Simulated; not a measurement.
# Sc2Au2Si2, PBE with spin-orbit coupling: a self-consistent calculation at fixed positions

Program: an electronic-structure code (development build), plane waves with its own PAW datasets. The cell matches entry 1510292 of the Crystallography Open Database, at 1.012 times its volume per atom.

## Input

Lengths are in Å, energies in eV and positions fractional. Keys for the starting density, mixing and convergence are left out.

```yaml
crystal:
  lattice:
    - [4.22822, 0.0, 0.0]
    - [-2.11411, 3.661747, 0.0]
    - [0.0, 0.0, 6.829197]
  atoms:
    - { symbol: Sc, position: [0.0, 0.0, 0.5] }
    - { symbol: Au, position: [0.6667, 0.3333, 0.2158] }
    - { symbol: Au, position: [0.6666, 0.3333, 0.7842] }
    - { symbol: Sc, position: [0.0, 0.0, 0.0] }
    - { symbol: Si, position: [0.3333, 0.6667, 0.297] }
    - { symbol: Si, position: [0.3334, 0.6667, 0.703] }
kpoints:
  mp_grid: { grid: [5, 5, 3], shift: [0.0, 0.0, 0.0] }
magnetization:
  noncollinear: true
  spin_orbit: true
scf:
  occupations: { method: fermi_dirac }
hamiltonian:
  pseudopotentials: { kind: paw_fr }
  xc: pbe
basis:
  ecutwfc: 420
```

## Result

- Free energy: -31921.6981 eV per cell, -5320.2830 eV per atom (its zero depends on the PAW datasets)
- Energy extrapolated to zero smearing: -31921.6759 eV per cell
- Valence electrons: 68
- k-points at the start of the run: 24
- Spin: spinor wavefunctions, with every site's spin moment under 0.01 μB

Electrons near each atom are the smooth valence density's integral over a sphere (radii in Å: Sc 1.40, Au 1.40, Si 1.40). The spheres may overlap, only waves up to 11 Å⁻¹ are summed, and the values aren't ionic charges.

| Atom | Electrons |
|---|---|
| Sc 1 | 9.61 |
| Au 2 | 18.12 |
| Au 3 | 18.12 |
| Sc 4 | 9.56 |
| Si 5 | 3.55 |
| Si 6 | 3.55 |

Long-wave Fourier components of the smooth valence density, as its integral over the cell times exp(-iG·r), in electrons:

| h k l | d, Å | Re | Im |
|---|---|---|---|
| 0 0 1 | 6.829 | 5.47 | 0.00 |
| 0 1 0 | 3.662 | -0.61 | -20.6 |
| 1 0 0 | 3.662 | -0.61 | 20.6 |
| 1 -1 0 | 3.662 | -0.61 | -20.6 |
| 0 0 2 | 3.415 | -12.0 | 0.00 |
| 0 1 1 | 3.227 | -2.27 | -5.27 |
| 0 1 -1 | 3.227 | -2.27 | -5.27 |
| 1 0 1 | 3.227 | -2.27 | 5.26 |
| 1 0 -1 | 3.227 | -2.27 | 5.28 |
| 1 -1 1 | 3.227 | -2.27 | -5.26 |
| 1 -1 -1 | 3.227 | -2.27 | -5.28 |
| 0 1 2 | 2.497 | 19.7 | 14.4 |
| 0 1 -2 | 2.497 | 19.7 | 14.4 |
| 1 0 2 | 2.497 | 19.7 | -14.4 |

This state isn't known to be the ground state.
